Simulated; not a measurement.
# O, r2SCAN: a self-consistent calculation at fixed positions

Program: an electronic-structure code (development build), plane waves with its own PAW datasets. The system is an isolated atom, molecule or cluster in a periodic box.

## Input

Lengths are in Å, energies in eV and positions fractional. Keys for the starting density, mixing and convergence are left out.

```yaml
crystal:
  lattice:
    - [11.358151, 0.0, 0.0]
    - [0.0, 10.341175, 0.0]
    - [0.0, 0.0, 10.218557]
  atoms:
    - { symbol: O, position: [0.06029, 0.292, 0.491017] }
kpoints:
  mp_grid: { grid: [1, 1, 1], shift: [0.0, 0.0, 0.0] }
magnetization:
  spin_polarized: false
scf:
  occupations: { method: fermi_dirac }
  lower_state_search: "off"
hamiltonian:
  pseudopotentials: { kind: paw }
  xc: r2scan
basis:
  ecutwfc: 500
```

## Result

- Free energy: -560.6442 eV per cell, -560.6442 eV per atom (its zero depends on the PAW datasets)
- Energy extrapolated to zero smearing: -560.4533 eV per cell
- Valence electrons: 6
- k-points at the start of the run: 1
- Spin: not polarised

Electrons near each atom are the smooth valence density's integral over a sphere (radii in Å: O 0.95). The spheres may overlap, only waves up to 11 Å⁻¹ are summed, and the values aren't ionic charges.

| Atom | Electrons |
|---|---|
| O 1 | 5.02 |

Long-wave Fourier components of the smooth valence density, as its integral over the cell times exp(-iG·r), in electrons:

| h k l | d, Å | Re | Im |
|---|---|---|---|
| 1 0 0 | 11.358 | 5.42 | -2.16 |
| 0 1 0 | 10.341 | -1.51 | -5.61 |
| 0 0 1 | 10.219 | -5.79 | -0.33 |
| 1 1 0 | 7.647 | -3.39 | -4.52 |
| 1 -1 0 | 7.647 | 0.65 | 5.61 |
| 1 0 1 | 7.597 | -5.36 | 1.79 |
| 1 0 -1 | 7.597 | -5.12 | 2.38 |
| 0 1 1 | 7.269 | 1.16 | 5.50 |
| 0 1 -1 | 7.269 | 1.77 | 5.33 |
| 1 1 1 | 6.122 | 3.03 | 4.56 |
| 1 1 -1 | 6.122 | 3.52 | 4.19 |
| 1 -1 1 | 6.122 | -0.32 | -5.46 |
| 1 -1 -1 | 6.122 | -0.93 | -5.39 |
| 2 0 0 | 5.679 | 3.91 | -3.70 |

This state isn't known to be the ground state.
